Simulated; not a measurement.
# As4Eu2, PBE: a self-consistent calculation at fixed positions

Program: an electronic-structure code (development build), plane waves with its own PAW datasets. The cell is a known structure type with other elements put in, then strained and with its atoms displaced. It was generated, and needn't be a real material.

## Input

Lengths are in Å, energies in eV and positions fractional. Keys for the starting density, mixing and convergence are left out.

```yaml
crystal:
  lattice:
    - [4.595954, -0.004481, 0.001847]
    - [-0.00404, 4.147289, 0.005702]
    - [-1.94309, 0.013489, 8.415273]
  atoms:
    - { symbol: As, position: [0.049949, 0.320419, 0.630479] }
    - { symbol: As, position: [0.997386, 0.786766, 0.348174] }
    - { symbol: Eu, position: [0.43891, 0.25371, 0.346762] }
    - { symbol: Eu, position: [0.577318, 0.728981, 0.714778] }
    - { symbol: As, position: [0.778349, 0.212561, 0.037344] }
    - { symbol: As, position: [0.168244, 0.747023, 0.020992] }
kpoints:
  mp_grid: { grid: [4, 4, 2], shift: [0.0, 0.0, 0.0] }
magnetization:
  spin_polarized: false
scf:
  occupations: { method: fermi_dirac }
  lower_state_search: "off"
hamiltonian:
  pseudopotentials: { kind: paw }
  xc: pbe
basis:
  ecutwfc: 420
```

## Result

- Free energy: -36948.1276 eV per cell, -6158.0213 eV per atom (its zero depends on the PAW datasets)
- Energy extrapolated to zero smearing: -36947.2942 eV per cell
- Valence electrons: 94
- k-points at the start of the run: 20
- Spin: not polarised

Electrons near each atom are the smooth valence density's integral over a sphere (radii in Å: As 1.40, Eu 1.40). The spheres may overlap, only waves up to 11 Å⁻¹ are summed, and the values aren't ionic charges.

| Atom | Electrons |
|---|---|
| As 1 | 13.91 |
| As 2 | 13.88 |
| Eu 3 | 14.72 |
| Eu 4 | 14.68 |
| As 5 | 13.75 |
| As 6 | 13.75 |

Long-wave Fourier components of the smooth valence density, as its integral over the cell times exp(-iG·r), in electrons:

| h k l | d, Å | Re | Im |
|---|---|---|---|
| 0 0 1 | 8.416 | -2.37 | -3.93 |
| 1 0 0 | 4.479 | 9.39 | -1.10 |
| 1 0 -1 | 4.383 | 7.26 | 8.99 |
| 0 0 2 | 4.208 | 2.06 | -2.92 |
| 0 1 0 | 4.147 | -1.76 | 0.97 |
| 0 1 1 | 3.724 | -0.09 | -2.42 |
| 0 1 -1 | 3.716 | 9.43 | 12.7 |
| 1 0 1 | 3.630 | -2.89 | 1.00 |
| 1 0 -2 | 3.482 | 9.86 | 5.03 |
| 1 -1 0 | 3.045 | -7.56 | -1.51 |
| 1 1 0 | 3.041 | 7.22 | 8.18 |
| 1 -1 -1 | 3.016 | 8.12 | -1.32 |
| 1 1 -1 | 3.008 | -5.84 | 12.5 |
| 0 1 2 | 2.958 | -4.28 | -1.03 |

This state isn't known to be the ground state.
